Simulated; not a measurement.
# Sr2GaWO6, a composed functional: a self-consistent calculation at fixed positions

Program: an electronic-structure code (development build), plane waves with its own PAW datasets. The cell is a known structure type with other elements put in, then strained and with its atoms displaced. It was generated, and needn't be a real material.

## Input

Lengths are in Å, energies in eV and positions fractional. Keys for the starting density, mixing and convergence are left out.

```yaml
crystal:
  lattice:
    - [0.104596, 5.675623, 0.073635]
    - [5.788024, 0.104596, 0.035146]
    - [2.921426, 2.837975, -3.872586]
  atoms:
    - { symbol: Sr, position: [0.741398, 0.23639, 0.509548] }
    - { symbol: Sr, position: [0.218333, 0.738214, 0.470264] }
    - { symbol: Ga, position: [0.001242, 0.043675, 0.931145] }
    - { symbol: W, position: [0.504803, 0.520994, 0.952383] }
    - { symbol: O, position: [0.272795, 0.275753, 0.450899] }
    - { symbol: O, position: [0.711308, 0.72502, 0.506357] }
    - { symbol: O, position: [0.239566, 0.332089, 0.967976] }
    - { symbol: O, position: [0.208161, 0.763055, 0.025393] }
    - { symbol: O, position: [0.797039, 0.777424, 0.941514] }
    - { symbol: O, position: [0.725532, 0.216193, 0.975073] }
kpoints:
  mp_grid: { grid: [4, 4, 5], shift: [0.5, 0.0, 0.5] }
magnetization:
  spin_polarized: false
scf:
  occupations: { method: fermi_dirac }
  lower_state_search: "off"
hamiltonian:
  pseudopotentials: { kind: paw }
  xc: { exchange: rpbe, correlation: lda }
basis:
  ecutwfc: 420
```

## Result

- Free energy: -24964.1388 eV per cell, -2496.4139 eV per atom (its zero depends on the PAW datasets)
- Energy extrapolated to zero smearing: -24964.0738 eV per cell
- Valence electrons: 83
- k-points at the start of the run: 40
- Spin: not polarised

Electrons near each atom are the smooth valence density's integral over a sphere (radii in Å: Sr 1.40, Ga 1.40, W 1.40, O 0.95). The spheres may overlap, only waves up to 11 Å⁻¹ are summed, and the values aren't ionic charges.

| Atom | Electrons |
|---|---|
| Sr 1 | 8.04 |
| Sr 2 | 8.07 |
| Ga 3 | 13.01 |
| W 4 | 13.40 |
| O 5 | 5.83 |
| O 6 | 5.88 |
| O 7 | 5.83 |
| O 8 | 5.74 |
| O 9 | 5.75 |
| O 10 | 5.81 |

Long-wave Fourier components of the smooth valence density, as its integral over the cell times exp(-iG·r), in electrons:

| h k l | d, Å | Re | Im |
|---|---|---|---|
| 0 1 0 | 4.684 | -1.60 | -0.74 |
| 1 0 0 | 4.655 | 2.00 | 0.11 |
| 0 1 1 | 4.631 | 2.51 | 0.73 |
| 1 0 1 | 4.542 | -2.45 | 1.30 |
| 1 1 1 | 4.125 | 17.2 | 5.98 |
| 1 -1 0 | 3.978 | 16.5 | 4.33 |
| 0 0 1 | 3.926 | 16.2 | 7.76 |
| 0 2 1 | 2.892 | 17.6 | 4.51 |
| 1 1 0 | 2.883 | 16.1 | 4.22 |
| 2 0 1 | 2.836 | 14.3 | 5.71 |
| 1 -1 -1 | 2.809 | 15.0 | -3.87 |
| 1 1 2 | 2.806 | 11.8 | 8.78 |
| 1 -1 1 | 2.780 | 11.2 | 10.4 |
| 1 2 1 | 2.498 | 5.66 | -1.06 |

This state isn't known to be the ground state.
